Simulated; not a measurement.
# HCu, r2SCAN0: a self-consistent calculation at fixed positions

Program: an electronic-structure code (development build), plane waves with its own PAW datasets. The cell is a known structure type with other elements put in, at an estimated volume. It was generated, and needn't be a real material.

## Input

Lengths are in Å, energies in eV and positions fractional. Keys for the starting density, mixing and convergence are left out.

```yaml
crystal:
  lattice:
    - [0.0, 2.0198375, 2.0198375]
    - [2.0198375, 0.0, 2.0198375]
    - [2.0198375, 2.0198375, 0.0]
  atoms:
    - { symbol: H, position: [0.0, 0.0, 0.0] }
    - { symbol: Cu, position: [0.5, 0.5, 0.5], spin: 1.0 }
kpoints:
  mp_grid: { grid: [5, 5, 5], shift: [0, 0, 0] }
magnetization:
  spin_polarized: true
scf:
  occupations: { method: fermi_dirac, width: 0.0523 }
hamiltonian:
  pseudopotentials: { kind: paw }
  xc: r2scan0
basis:
  ecutwfc: 500
```

## Result

The hybrid ran on the mesh above. Its free energy and density were then corrected to a 8×8×8 mesh, by adding the change that an r2SCAN run showed between the two meshes.

- Free energy: -6644.5163 eV per cell, -3322.2581 eV per atom (its zero depends on the PAW datasets)
- Valence electrons: 20
- k-points at the start of the run: 10
- Spin: collinear, with every site's spin moment under 0.01 μB

Electrons near each atom are the smooth valence density's integral over a sphere (radii in Å: H 0.66, Cu 1.40). The spheres may overlap, only waves up to 11 Å⁻¹ are summed, and the values aren't ionic charges.

| Atom | Electrons |
|---|---|
| H 1 | 0.61 |
| Cu 2 | 18.31 |

Long-wave Fourier components of the smooth valence density, as the integral over the cell of the density times exp(-iG·r), in electrons:

| h k l | d, Å | Re | Im |
|---|---|---|---|
| 0 0 1 | 2.332 | -12.3 | 0.00 |
| 0 1 0 | 2.332 | -12.3 | 0.00 |
| 1 0 0 | 2.332 | -12.3 | 0.00 |
| 1 1 1 | 2.332 | -12.3 | 0.00 |
| 0 1 1 | 2.020 | 12.0 | 0.00 |
| 1 0 1 | 2.020 | 12.0 | 0.00 |
| 1 1 0 | 2.020 | 12.0 | 0.00 |
| 0 1 -1 | 1.428 | 8.42 | 0.00 |
| 1 0 -1 | 1.428 | 8.42 | 0.00 |
| 1 1 2 | 1.428 | 8.42 | 0.00 |
| 1 2 1 | 1.428 | 8.42 | 0.00 |
| 1 -1 0 | 1.428 | 8.42 | 0.00 |
| 2 1 1 | 1.428 | 8.42 | 0.00 |
| 0 1 2 | 1.218 | -6.37 | 0.00 |

This state isn't known to be the ground state.
